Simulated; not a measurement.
# K3P4Na2In2, PBE: a self-consistent calculation at fixed positions

Program: an electronic-structure code (development build), plane waves with its own PAW datasets. The cell is a crystal's, with a point defect. It was generated, and needn't be a real material.

## Input

Lengths are in Å, energies in eV and positions fractional. Keys for the starting density, mixing and convergence are left out.

```yaml
crystal:
  lattice:
    - [-0.041524, 0.124072, 6.838558]
    - [6.554787, 0.25496, -0.041659]
    - [3.58376, 7.555865, -3.300671]
  atoms:
    - { symbol: K, position: [0.819052, 0.41926, 0.651394] }
    - { symbol: K, position: [0.146073, 0.564292, 0.330926] }
    - { symbol: K, position: [0.296387, 0.949521, 0.644118] }
    - { symbol: P, position: [0.593871, 0.613774, 0.204263] }
    - { symbol: P, position: [0.442793, 0.363482, 0.807361] }
    - { symbol: P, position: [0.887219, 0.826325, 0.783804] }
    - { symbol: P, position: [0.142188, 0.152157, 0.205495] }
    - { symbol: Na, position: [0.272529, 0.97497, 0.988604] }
    - { symbol: Na, position: [0.755224, 0.007033, 0.967255] }
    - { symbol: In, position: [0.766009, 0.518776, 0.976225] }
    - { symbol: In, position: [0.232104, 0.482066, 0.011077] }
kpoints:
  mp_grid: { grid: [3, 3, 3], shift: [0.0, 0.0, 0.5] }
magnetization:
  spin_polarized: false
scf:
  occupations: { method: fermi_dirac }
  lower_state_search: "off"
hamiltonian:
  pseudopotentials: { kind: paw }
  xc: pbe
basis:
  ecutwfc: 420
```

## Result

- Free energy: -21806.5081 eV per cell, -1982.4098 eV per atom (its zero depends on the PAW datasets)
- Energy extrapolated to zero smearing: -21806.4063 eV per cell
- Valence electrons: 91
- k-points at the start of the run: 14
- Spin: not polarised

Electrons near each atom are the smooth valence density's integral over a sphere (radii in Å: K 1.40, P 1.39, Na 1.40, In 1.40). The spheres may overlap, only waves up to 11 Å⁻¹ are summed, and the values aren't ionic charges.

| Atom | Electrons |
|---|---|
| K 1 | 7.84 |
| K 2 | 7.84 |
| K 3 | 7.83 |
| P 4 | 4.18 |
| P 5 | 4.30 |
| P 6 | 4.45 |
| P 7 | 4.38 |
| Na 8 | 8.37 |
| Na 9 | 8.38 |
| In 10 | 11.51 |
| In 11 | 11.52 |

Long-wave Fourier components of the smooth valence density, as its integral over the cell times exp(-iG·r), in electrons:

| h k l | d, Å | Re | Im |
|---|---|---|---|
| 0 0 1 | 7.470 | 31.4 | 8.89 |
| 1 0 0 | 6.305 | 5.40 | -5.90 |
| 0 1 1 | 6.169 | -1.95 | 7.31 |
| 1 0 -1 | 6.129 | 8.53 | 5.80 |
| 0 1 0 | 5.828 | -13.4 | 2.43 |
| 1 -1 -1 | 4.760 | -5.26 | 6.79 |
| 1 1 0 | 4.691 | -4.30 | -6.93 |
| 1 1 1 | 4.126 | 2.26 | 6.69 |
| 0 1 2 | 4.118 | -3.31 | -3.47 |
| 1 0 1 | 4.099 | -10.6 | 0.12 |
| 1 -1 -2 | 4.070 | 1.01 | -0.46 |
| 1 -1 0 | 3.961 | -4.97 | -7.24 |
| 1 0 -2 | 3.955 | 1.75 | -0.98 |
| 1 1 -1 | 3.835 | -8.16 | 2.13 |

This state isn't known to be the ground state.
